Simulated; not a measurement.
# Pr2Ni2Tl6, PBE: a self-consistent calculation at fixed positions

Program: an electronic-structure code (development build), plane waves with its own PAW datasets. The cell is a known structure type with other elements put in, then strained and with its atoms displaced. It was generated, and needn't be a real material.

## Input

Lengths are in Å, energies in eV and positions fractional. Keys for the starting density, mixing and convergence are left out.

```yaml
crystal:
  lattice:
    - [3.420398, 1.967321, 5.581458]
    - [-3.438821, 2.06787, 5.556736]
    - [0.077867, -3.964601, 5.543673]
  atoms:
    - { symbol: Pr, position: [0.261016, 0.237585, 0.250778] }
    - { symbol: Pr, position: [0.736197, 0.765922, 0.748867] }
    - { symbol: Ni, position: [0.984828, 0.001532, 0.007225] }
    - { symbol: Ni, position: [0.500263, 0.508215, 0.4784] }
    - { symbol: Tl, position: [0.696092, 0.826106, 0.248148] }
    - { symbol: Tl, position: [0.245094, 0.710363, 0.800077] }
    - { symbol: Tl, position: [0.840349, 0.251732, 0.688362] }
    - { symbol: Tl, position: [0.297375, 0.178777, 0.771073] }
    - { symbol: Tl, position: [0.746648, 0.320968, 0.177839] }
    - { symbol: Tl, position: [0.182293, 0.759389, 0.289454] }
kpoints:
  mp_grid: { grid: [3, 3, 3], shift: [0.0, 0.0, 0.5] }
magnetization:
  spin_polarized: false
scf:
  occupations: { method: fermi_dirac }
  lower_state_search: "off"
hamiltonian:
  pseudopotentials: { kind: paw }
  xc: pbe
basis:
  ecutwfc: 420
```

## Result

- Free energy: -94210.2216 eV per cell, -9421.0222 eV per atom (its zero depends on the PAW datasets)
- Energy extrapolated to zero smearing: -94209.7069 eV per cell
- Valence electrons: 140
- k-points at the start of the run: 14
- Spin: not polarised

Electrons near each atom are the smooth valence density's integral over a sphere (radii in Å: Pr 1.40, Ni 1.38, Tl 1.40). The spheres may overlap, only waves up to 11 Å⁻¹ are summed, and the values aren't ionic charges.

| Atom | Electrons |
|---|---|
| Pr 1 | 10.49 |
| Pr 2 | 10.49 |
| Ni 3 | 18.51 |
| Ni 4 | 17.86 |
| Tl 5 | 11.56 |
| Tl 6 | 11.48 |
| Tl 7 | 11.50 |
| Tl 8 | 11.50 |
| Tl 9 | 11.54 |
| Tl 10 | 11.51 |

Long-wave Fourier components of the smooth valence density, as its integral over the cell times exp(-iG·r), in electrons:

| h k l | d, Å | Re | Im |
|---|---|---|---|
| 0 1 0 | 5.663 | 4.60 | 1.22 |
| 0 0 1 | 5.614 | 2.84 | -2.98 |
| 1 1 1 | 5.560 | 5.40 | -0.90 |
| 1 0 0 | 5.560 | 1.91 | 0.73 |
| 1 0 1 | 4.889 | 31.2 | 3.84 |
| 1 1 0 | 4.880 | 30.6 | -2.79 |
| 0 1 1 | 4.779 | 31.2 | 0.48 |
| 0 1 -1 | 3.491 | 25.1 | -3.34 |
| 1 -1 0 | 3.428 | 24.6 | 1.55 |
| 1 2 1 | 3.426 | 29.3 | 2.11 |
| 2 1 1 | 3.418 | 29.9 | 5.48 |
| 1 1 2 | 3.407 | 27.5 | -0.21 |
| 1 0 -1 | 3.404 | 22.7 | -1.93 |
| 1 -1 1 | 2.966 | -3.01 | -3.86 |

This state isn't known to be the ground state.
